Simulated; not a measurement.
# SrF2, PBE: a self-consistent calculation at fixed positions

Program: an electronic-structure code (development build), plane waves with its own PAW datasets. The cell is strained, with displaced atoms. It was generated, and needn't be a real material.

## Input

Lengths are in Å, energies in eV and positions fractional. Keys for the starting density, mixing and convergence are left out.

```yaml
crystal:
  lattice:
    - [0.018571, 2.894536, 2.840099]
    - [2.893958, 0.0836, 2.77507]
    - [2.961019, 2.896569, 0.016539]
  atoms:
    - { symbol: Sr, position: [0.008273, 0.023413, 0.001471] }
    - { symbol: F, position: [0.362532, 0.215238, 0.192985] }
    - { symbol: F, position: [0.694716, 0.740925, 0.807898] }
kpoints:
  mp_grid: { grid: [5, 6, 5], shift: [0.0, 0.5, 0.5] }
magnetization:
  spin_polarized: false
scf:
  occupations: { method: fermi_dirac }
  lower_state_search: "off"
hamiltonian:
  pseudopotentials: { kind: paw }
  xc: pbe
basis:
  ecutwfc: 420
```

## Result

- Free energy: -5166.3706 eV per cell, -1722.1235 eV per atom (its zero depends on the PAW datasets)
- Energy extrapolated to zero smearing: -5166.3706 eV per cell
- Valence electrons: 24
- k-points at the start of the run: 75
- Spin: not polarised

Electrons near each atom are the smooth valence density's integral over a sphere (radii in Å: Sr 1.40, F 0.96). The spheres may overlap, only waves up to 11 Å⁻¹ are summed, and the values aren't ionic charges.

| Atom | Electrons |
|---|---|
| Sr 1 | 8.22 |
| F 2 | 6.76 |
| F 3 | 6.75 |

Long-wave Fourier components of the smooth valence density, as the integral over the cell of the density times exp(-iG·r), in electrons:

| h k l | d, Å | Re | Im |
|---|---|---|---|
| 1 1 1 | 3.343 | 6.20 | -1.14 |
| 1 0 0 | 3.316 | -0.56 | 0.77 |
| 0 0 1 | 3.315 | 9.42 | -0.06 |
| 0 1 0 | 3.215 | 5.99 | -0.60 |
| 0 1 1 | 2.917 | -5.36 | -2.05 |
| 1 0 1 | 2.852 | -6.09 | 1.67 |
| 1 1 0 | 2.798 | -5.43 | -0.45 |
| 1 1 2 | 2.071 | 10.5 | -0.93 |
| 1 0 -1 | 2.037 | 7.54 | -1.03 |
| 2 1 1 | 2.027 | 8.83 | -2.12 |
| 1 -1 0 | 2.009 | 8.64 | -1.86 |
| 1 2 1 | 2.002 | 10.2 | -0.07 |
| 0 1 -1 | 1.969 | 9.71 | 0.76 |
| 0 1 2 | 1.767 | -3.28 | -0.91 |

This state isn't known to be the ground state.
